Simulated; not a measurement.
# GeKRb2F6, BLYP with spin-orbit coupling: a self-consistent calculation at fixed positions

Program: an electronic-structure code (development build), plane waves with its own PAW datasets. The cell is a known structure type with other elements put in, at an estimated volume. It was generated, and needn't be a real material.

## Input

Lengths are in Å, energies in eV and positions fractional. Keys for the starting density, mixing and convergence are left out.

```yaml
crystal:
  lattice:
    - [0.0, 4.548026, 4.548026]
    - [4.548026, 0.0, 4.548026]
    - [4.548026, 4.548026, 0.0]
  atoms:
    - { symbol: Ge, position: [0.0, 0.0, 0.0] }
    - { symbol: K, position: [0.5, 0.5, 0.5] }
    - { symbol: Rb, position: [0.25, 0.25, 0.25] }
    - { symbol: Rb, position: [0.75, 0.75, 0.75] }
    - { symbol: F, position: [0.228, 0.228, 0.772] }
    - { symbol: F, position: [0.772, 0.772, 0.228] }
    - { symbol: F, position: [0.772, 0.228, 0.228] }
    - { symbol: F, position: [0.228, 0.772, 0.772] }
    - { symbol: F, position: [0.228, 0.772, 0.228] }
    - { symbol: F, position: [0.772, 0.228, 0.772] }
kpoints:
  mp_grid: { grid: [4, 4, 4], shift: [0.0, 0.0, 0.0] }
magnetization:
  noncollinear: true
  spin_orbit: true
scf:
  occupations: { method: fermi_dirac }
hamiltonian:
  pseudopotentials: { kind: paw_fr }
  xc: blyp
basis:
  ecutwfc: 420
```

## Result

- Free energy: -17283.3363 eV per cell, -1728.3336 eV per atom (its zero depends on the PAW datasets)
- Energy extrapolated to zero smearing: -17283.2736 eV per cell
- Valence electrons: 83
- k-points at the start of the run: 8
- Spin: spinor wavefunctions, with every site's spin moment under 0.01 μB

Electrons near each atom are the smooth valence density's integral over a sphere (radii in Å: Ge 1.40, K 1.40, Rb 1.40, F 0.96). The spheres may overlap, only waves up to 11 Å⁻¹ are summed, and the values aren't ionic charges.

| Atom | Electrons |
|---|---|
| Ge 1 | 12.90 |
| K 2 | 7.92 |
| Rb 3 | 7.43 |
| Rb 4 | 7.43 |
| F 5 | 6.67 |
| F 6 | 6.67 |
| F 7 | 6.67 |
| F 8 | 6.67 |
| F 9 | 6.67 |
| F 10 | 6.67 |

Long-wave Fourier components of the smooth valence density, as its integral over the cell times exp(-iG·r), in electrons:

| h k l | d, Å | Re | Im |
|---|---|---|---|
| 0 0 1 | 5.252 | 10.1 | 0.00 |
| 0 1 0 | 5.252 | 10.1 | 0.00 |
| 1 0 0 | 5.252 | 10.1 | 0.00 |
| 1 1 1 | 5.252 | 10.1 | 0.00 |
| 0 1 1 | 4.548 | 19.1 | 0.00 |
| 1 0 1 | 4.548 | 19.1 | 0.00 |
| 1 1 0 | 4.548 | 19.1 | 0.00 |
| 0 1 -1 | 3.216 | 13.7 | 0.00 |
| 1 0 -1 | 3.216 | 13.7 | 0.00 |
| 1 1 2 | 3.216 | 13.7 | 0.00 |
| 1 -1 0 | 3.216 | 13.7 | 0.00 |
| 1 2 1 | 3.216 | 13.7 | 0.00 |
| 2 1 1 | 3.216 | 13.7 | 0.00 |
| 0 1 2 | 2.743 | 3.03 | 0.00 |

This state isn't known to be the ground state.
